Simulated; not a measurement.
# Cs2S6Ag2, BLYP: a self-consistent calculation at fixed positions

Program: an electronic-structure code (development build), plane waves with its own PAW datasets. The cell is a known structure type with other elements put in, at an estimated volume. It was generated, and needn't be a real material.

## Input

Lengths are in Å, energies in eV and positions fractional. Keys for the starting density, mixing and convergence are left out.

```yaml
crystal:
  lattice:
    - [3.534872, 6.122578, 0.0]
    - [-3.534872, 6.122578, 0.0]
    - [0.0, 0.0, 5.893079]
  atoms:
    - { symbol: Cs, position: [0.3333, 0.3334, 0.75] }
    - { symbol: Cs, position: [0.6666, 0.6667, 0.25] }
    - { symbol: S, position: [0.15754, 0.15754, 0.25] }
    - { symbol: S, position: [0.84246, 0.31508, 0.75] }
    - { symbol: S, position: [0.68492, 0.15754, 0.25] }
    - { symbol: S, position: [0.84246, 0.84246, 0.75] }
    - { symbol: S, position: [0.15754, 0.68492, 0.25] }
    - { symbol: S, position: [0.31508, 0.84246, 0.75] }
    - { symbol: Ag, position: [0.0, 0.0, 0.0] }
    - { symbol: Ag, position: [0.0, 0.0, 0.5] }
kpoints:
  mp_grid: { grid: [3, 3, 3], shift: [0.0, 0.0, 0.0] }
magnetization:
  spin_polarized: false
scf:
  occupations: { method: fermi_dirac, width: 0.0109 }
  lower_state_search: "off"
hamiltonian:
  pseudopotentials: { kind: paw }
  xc: blyp
basis:
  ecutwfc: 420
```

## Result

- Free energy: -32029.2603 eV per cell, -3202.9260 eV per atom (its zero depends on the PAW datasets)
- Energy extrapolated to zero smearing: -32029.2589 eV per cell
- Valence electrons: 92
- k-points at the start of the run: 8
- Spin: not polarised

Electrons near each atom are the smooth valence density's integral over a sphere (radii in Å: Cs 1.40, S 1.32, Ag 1.40). The spheres may overlap, only waves up to 11 Å⁻¹ are summed, and the values aren't ionic charges.

| Atom | Electrons |
|---|---|
| Cs 1 | 6.71 |
| Cs 2 | 6.71 |
| S 3 | 5.21 |
| S 4 | 5.21 |
| S 5 | 5.21 |
| S 6 | 5.21 |
| S 7 | 5.21 |
| S 8 | 5.21 |
| Ag 9 | 18.38 |
| Ag 10 | 18.38 |

Long-wave Fourier components of the smooth valence density, as its integral over the cell times exp(-iG·r), in electrons:

| h k l | d, Å | Re | Im |
|---|---|---|---|
| 1 1 0 | 6.123 | 34.0 | 0.00 |
| 1 0 0 | 6.123 | 34.0 | 0.00 |
| 0 1 0 | 6.123 | 34.0 | 0.00 |
| 1 1 1 | 4.246 | -2.75 | 0.00 |
| 1 1 -1 | 4.246 | 2.75 | 0.00 |
| 1 0 1 | 4.246 | 2.74 | 0.00 |
| 1 0 -1 | 4.246 | -2.74 | 0.00 |
| 0 1 1 | 4.246 | 2.74 | 0.00 |
| 0 1 -1 | 4.246 | -2.74 | 0.00 |
| 2 1 0 | 3.535 | 28.9 | 0.00 |
| 1 2 0 | 3.535 | 28.9 | 0.00 |
| 1 -1 0 | 3.535 | 28.9 | 0.00 |
| 2 2 0 | 3.061 | 14.4 | 0.00 |
| 2 0 0 | 3.061 | 14.4 | 0.00 |

This state isn't known to be the ground state.
